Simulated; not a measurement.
# Cl6S2SbI3, r2SCAN with spin-orbit coupling: a self-consistent calculation at fixed positions

Program: an electronic-structure code (development build), plane waves with its own PAW datasets. The cell is a known structure type with other elements put in, at an estimated volume. It was generated, and needn't be a real material.

## Input

Lengths are in Å, energies in eV and positions fractional. Keys for the starting density, mixing and convergence are left out.

```yaml
crystal:
  lattice:
    - [6.918921, 0.0, 0.0]
    - [1.080009, 6.920522, 0.0]
    - [0.917805, 0.125059, 7.463131]
  atoms:
    - { symbol: Cl, position: [0.71297, 0.69571, 0.44137] }
    - { symbol: Cl, position: [0.28703, 0.30429, 0.55863] }
    - { symbol: Cl, position: [0.84648, 0.2263, 0.49574] }
    - { symbol: Cl, position: [0.15352, 0.7737, 0.50426] }
    - { symbol: S, position: [0.49223, 0.24783, 0.90691] }
    - { symbol: S, position: [0.50777, 0.75217, 0.09309] }
    - { symbol: Sb, position: [0.0, 0.5, 0.5] }
    - { symbol: I, position: [0.66146, 0.23133, 0.16842] }
    - { symbol: I, position: [0.33854, 0.76867, 0.83158] }
    - { symbol: I, position: [0.0, 0.0, 0.0] }
    - { symbol: Cl, position: [0.09859, 0.47391, 0.19884] }
    - { symbol: Cl, position: [0.90141, 0.52609, 0.80116] }
kpoints:
  mp_grid: { grid: [3, 3, 3], shift: [0.5, 0.0, 0.5] }
magnetization:
  noncollinear: true
  spin_orbit: true
scf:
  occupations: { method: fermi_dirac }
hamiltonian:
  pseudopotentials: { kind: paw_fr }
  xc: r2scan
total_charge: 1
basis:
  ecutwfc: 500
```

## Result

- Free energy: -37352.1437 eV per cell, -3112.6786 eV per atom (its zero depends on the PAW datasets)
- Energy extrapolated to zero smearing: -37351.9955 eV per cell
- Valence electrons: 119
- k-points at the start of the run: 14
- Spin: spinor wavefunctions, with every site's spin moment under 0.01 μB

Electrons near each atom are the smooth valence density's integral over a sphere (radii in Å: Cl 1.28, S 1.32, Sb 1.40, I 1.40). The spheres may overlap, only waves up to 11 Å⁻¹ are summed, and the values aren't ionic charges.

| Atom | Electrons |
|---|---|
| Cl 1 | 6.24 |
| Cl 2 | 6.24 |
| Cl 3 | 6.25 |
| Cl 4 | 6.25 |
| S 5 | 4.95 |
| S 6 | 4.95 |
| Sb 7 | 13.45 |
| I 8 | 14.89 |
| I 9 | 14.89 |
| I 10 | 14.94 |
| Cl 11 | 6.26 |
| Cl 12 | 6.26 |

Long-wave Fourier components of the smooth valence density, as its integral over the cell times exp(-iG·r), in electrons:

| h k l | d, Å | Re | Im |
|---|---|---|---|
| 0 0 1 | 7.463 | 5.33 | 0.00 |
| 0 1 0 | 6.920 | -8.81 | 0.00 |
| 1 0 0 | 6.788 | 16.4 | 0.00 |
| 1 0 1 | 5.346 | 4.69 | 0.00 |
| 1 1 0 | 5.259 | 13.5 | 0.00 |
| 0 1 1 | 5.117 | 8.70 | 0.00 |
| 0 1 -1 | 5.032 | 42.4 | 0.00 |
| 1 0 -1 | 4.750 | -30.8 | 0.00 |
| 1 1 1 | 4.527 | 41.4 | 0.00 |
| 1 -1 0 | 4.517 | -25.7 | 0.00 |
| 1 1 -1 | 4.103 | 17.0 | 0.00 |
| 1 -1 1 | 3.985 | 9.08 | 0.00 |
| 1 -1 -1 | 3.753 | 7.09 | 0.00 |
| 0 0 2 | 3.732 | 20.8 | 0.00 |

A later search on this cell and these settings reached a lower state, so the state above isn't the ground state.
